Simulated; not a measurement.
# Ni5Te10, revPBE: a self-consistent calculation at fixed positions

Program: an electronic-structure code (development build), plane waves with its own PAW datasets. The cell is a slab in vacuum. It was generated, and needn't be a real material.

## Input

Lengths are in Å, energies in eV and positions fractional. Keys for the starting density, mixing and convergence are left out.

```yaml
crystal:
  lattice:
    - [5.282426, 0.0, 0.0]
    - [0.061719, -3.734945, 0.0]
    - [0.0, 0.0, 32.7196985]
  atoms:
    - { symbol: Ni, position: [0.02049, 0.088253, 0.25978235], spin: 2.0 }
    - { symbol: Ni, position: [0.043664, 0.511291, 0.36213962], spin: 2.0 }
    - { symbol: Ni, position: [0.079177, 0.026006, 0.46268433], spin: 2.0 }
    - { symbol: Ni, position: [0.099626, 0.481337, 0.56814633], spin: 2.0 }
    - { symbol: Ni, position: [0.15086, 0.955101, 0.67085917], spin: 2.0 }
    - { symbol: Te, position: [0.280204, 0.57808, 0.29763621] }
    - { symbol: Te, position: [0.293091, 0.047335, 0.39430446] }
    - { symbol: Te, position: [0.349735, 0.4824, 0.50133094] }
    - { symbol: Te, position: [0.383138, 0.983324, 0.60045339] }
    - { symbol: Te, position: [0.424095, 0.452399, 0.69959039] }
    - { symbol: Te, position: [0.79062, 0.058113, 0.33080956] }
    - { symbol: Te, position: [0.81857, 0.55039, 0.42921522] }
    - { symbol: Te, position: [0.875492, 0.985163, 0.53511844] }
    - { symbol: Te, position: [0.920815, 0.453248, 0.6348397] }
    - { symbol: Te, position: [0.997457, 0.90064, 0.74021766] }
kpoints:
  mp_grid: { grid: [4, 5, 1], shift: [0.5, 0.5, 0.0] }
magnetization:
  spin_polarized: true
scf:
  occupations: { method: cold, width: 0.0323 }
hamiltonian:
  pseudopotentials: { kind: paw }
  xc: revpbe
efield:
  axis: 3
  dipole_correction: true
basis:
  ecutwfc: 420
```

## Result

- Free energy: -99078.5599 eV per cell, -6605.2373 eV per atom (its zero depends on the PAW datasets)
- Energy extrapolated to zero smearing: -99078.5599 eV per cell
- Valence electrons: 250
- k-points at the start of the run: 10
- Spin: collinear

Electrons near each atom are the smooth valence density's integral over a sphere (radii in Å: Ni 1.38, Te 1.40). The spheres may overlap, only waves up to 11 Å⁻¹ are summed, and the values aren't ionic charges. The spin moments are the program's own, from other spheres that don't overlap.

| Atom | Electrons | Spin moment, μB |
|---|---|---|
| Ni 1 | 17.28 | 0.28 |
| Ni 2 | 18.19 | 0.02 |
| Ni 3 | 17.85 | 0.01 |
| Ni 4 | 18.14 | 0.02 |
| Ni 5 | 18.07 | 0.02 |
| Te 6 | 14.11 | 0.01 |
| Te 7 | 14.17 | 0.00 |
| Te 8 | 14.09 | 0.01 |
| Te 9 | 14.11 | 0.01 |
| Te 10 | 14.04 | 0.03 |
| Te 11 | 14.14 | 0.02 |
| Te 12 | 14.14 | 0.01 |
| Te 13 | 14.16 | 0.01 |
| Te 14 | 14.20 | 0.01 |
| Te 15 | 14.01 | 0.03 |

Long-wave Fourier components of the smooth valence density, as its integral over the cell times exp(-iG·r), in electrons:

| h k l | d, Å | Re | Im |
|---|---|---|---|
| 0 0 1 | 32.720 | -155 | -2.36 |
| 0 0 2 | 16.360 | -5.79 | 0.36 |
| 0 0 3 | 10.907 | 52.6 | 2.74 |
| 0 0 4 | 8.180 | 0.42 | -1.91 |
| 0 0 5 | 6.544 | -24.4 | 0.36 |
| 0 0 6 | 5.453 | -4.41 | -3.93 |
| 1 0 0 | 5.282 | 76.4 | -47.7 |
| 1 0 1 | 5.214 | -34.4 | 17.3 |
| 1 0 -1 | 5.214 | -51.4 | 40.0 |
| 1 0 2 | 5.026 | -19.0 | 11.6 |
| 1 0 -2 | 5.026 | 5.88 | -3.35 |
| 1 0 3 | 4.754 | 15.7 | -9.19 |
| 1 0 -3 | 4.754 | 3.25 | -16.4 |
| 0 0 7 | 4.674 | 16.2 | 6.83 |

This state isn't known to be the ground state.
